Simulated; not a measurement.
# CSePH5, r2SCAN: a self-consistent calculation at fixed positions

Program: an electronic-structure code (development build), plane waves with its own PAW datasets. The system is an isolated atom, molecule or cluster in a periodic box.

## Input

Lengths are in Å, energies in eV and positions fractional. Keys for the starting density, mixing and convergence are left out.

```yaml
crystal:
  lattice:
    - [12.029827, 0.0, 0.0]
    - [0.0, 12.152363, 0.0]
    - [0.0, 0.0, 10.451237]
  atoms:
    - { symbol: C, position: [0.442212794, 0.402805153, 0.516928533] }
    - { symbol: Se, position: [0.459977417, 0.553894393, 0.590210266] }
    - { symbol: P, position: [0.615817093, 0.604203136, 0.514774775] }
    - { symbol: H, position: [0.356015887, 0.370692726, 0.530994001] }
    - { symbol: H, position: [0.467089926, 0.400510425, 0.424967775] }
    - { symbol: H, position: [0.497000129, 0.352426067, 0.573814521] }
    - { symbol: H, position: [0.592247588, 0.647573933, 0.409789734] }
    - { symbol: H, position: [0.643984113, 0.505466788, 0.468972875] }
kpoints:
  mp_grid: { grid: [1, 1, 1], shift: [0.0, 0.0, 0.0] }
magnetization:
  spin_polarized: false
scf:
  occupations: { method: cold, width: 0.066 }
  lower_state_search: "off"
hamiltonian:
  pseudopotentials: { kind: paw }
  xc: r2scan
basis:
  ecutwfc: 500
```

## Result

- Free energy: -6568.0882 eV per cell, -821.0110 eV per atom (its zero depends on the PAW datasets)
- Energy extrapolated to zero smearing: -6568.0882 eV per cell
- Valence electrons: 30
- k-points at the start of the run: 1
- Spin: not polarised

Electrons near each atom are the smooth valence density's integral over a sphere (radii in Å: C 1.06, Se 1.40, P 1.39, H 0.66). The spheres may overlap, only waves up to 11 Å⁻¹ are summed, and the values aren't ionic charges.

| Atom | Electrons |
|---|---|
| C 1 | 4.48 |
| Se 2 | 15.31 |
| P 3 | 5.37 |
| H 4 | 0.84 |
| H 5 | 0.99 |
| H 6 | 0.90 |
| H 7 | 0.90 |
| H 8 | 0.81 |

Long-wave Fourier components of the smooth valence density, as its integral over the cell times exp(-iG·r), in electrons:

| h k l | d, Å | Re | Im |
|---|---|---|---|
| 0 1 0 | 12.152 | -25.2 | 4.71 |
| 1 0 0 | 12.030 | -26.1 | -1.81 |
| 0 0 1 | 10.451 | -25.8 | 8.69 |
| 1 1 0 | 8.549 | 19.7 | -1.90 |
| 1 -1 0 | 8.549 | 24.5 | 5.81 |
| 0 1 1 | 7.924 | 19.4 | -11.5 |
| 0 1 -1 | 7.924 | 23.7 | 4.21 |
| 1 0 1 | 7.890 | 24.6 | -6.74 |
| 1 0 -1 | 7.890 | 20.0 | 9.46 |
| 1 1 1 | 6.617 | -16.5 | 9.35 |
| 1 1 -1 | 6.617 | -16.5 | -6.46 |
| 1 -1 1 | 6.617 | -25.1 | 2.41 |
| 1 -1 -1 | 6.617 | -17.0 | -11.3 |
| 0 2 0 | 6.076 | 14.1 | -7.97 |

This state isn't known to be the ground state.
